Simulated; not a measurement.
# Tl2S2, a composed functional: a self-consistent calculation at fixed positions

Program: an electronic-structure code (development build), plane waves with its own PAW datasets. The cell is a known structure type with other elements put in, at an estimated volume. It was generated, and needn't be a real material.

## Input

Lengths are in Å, energies in eV and positions fractional. Keys for the starting density, mixing and convergence are left out.

```yaml
crystal:
  lattice:
    - [4.278263, 0.0, 0.0]
    - [-2.139131, 3.705087, 0.0]
    - [0.0, 0.0, 7.009238]
  atoms:
    - { symbol: Tl, position: [0.33333, 0.66667, 0.0] }
    - { symbol: Tl, position: [0.66666, 0.33333, 0.5] }
    - { symbol: S, position: [0.33333, 0.66667, 0.375] }
    - { symbol: S, position: [0.66666, 0.33333, 0.875] }
kpoints:
  mp_grid: { grid: [5, 5, 3], shift: [0.0, 0.0, 0.0] }
magnetization:
  spin_polarized: false
scf:
  occupations: { method: fermi_dirac }
  lower_state_search: "off"
hamiltonian:
  pseudopotentials: { kind: paw }
  xc: { exchange: rpw86, correlation: lda }
basis:
  ecutwfc: 420
```

## Result

- Free energy: -25111.3236 eV per cell, -6277.8309 eV per atom (its zero depends on the PAW datasets)
- Energy extrapolated to zero smearing: -25111.2731 eV per cell
- Valence electrons: 38
- k-points at the start of the run: 10
- Spin: not polarised

Electrons near each atom are the smooth valence density's integral over a sphere (radii in Å: Tl 1.40, S 1.32). The spheres may overlap, only waves up to 11 Å⁻¹ are summed, and the values aren't ionic charges.

| Atom | Electrons |
|---|---|
| Tl 1 | 11.34 |
| Tl 2 | 11.34 |
| S 3 | 5.36 |
| S 4 | 5.36 |

Long-wave Fourier components of the smooth valence density, as its integral over the cell times exp(-iG·r), in electrons:

| h k l | d, Å | Re | Im |
|---|---|---|---|
| 0 1 0 | 3.705 | -12.0 | 0.00 |
| 1 0 0 | 3.705 | -12.0 | 0.00 |
| 1 -1 0 | 3.705 | -12.0 | 0.00 |
| 0 0 2 | 3.505 | 16.0 | 6.73 |
| 0 1 1 | 3.276 | 3.77 | 9.31 |
| 0 1 -1 | 3.276 | -3.77 | 9.31 |
| 1 0 1 | 3.276 | -3.77 | -9.31 |
| 1 0 -1 | 3.276 | 3.77 | -9.31 |
| 1 -1 1 | 3.276 | 3.77 | 9.31 |
| 1 -1 -1 | 3.276 | -3.77 | 9.31 |
| 0 1 2 | 2.546 | -5.69 | -1.89 |
| 0 1 -2 | 2.546 | -5.69 | 1.89 |
| 1 0 2 | 2.546 | -5.69 | -1.89 |
| 1 0 -2 | 2.546 | -5.69 | 1.89 |

This state isn't known to be the ground state.
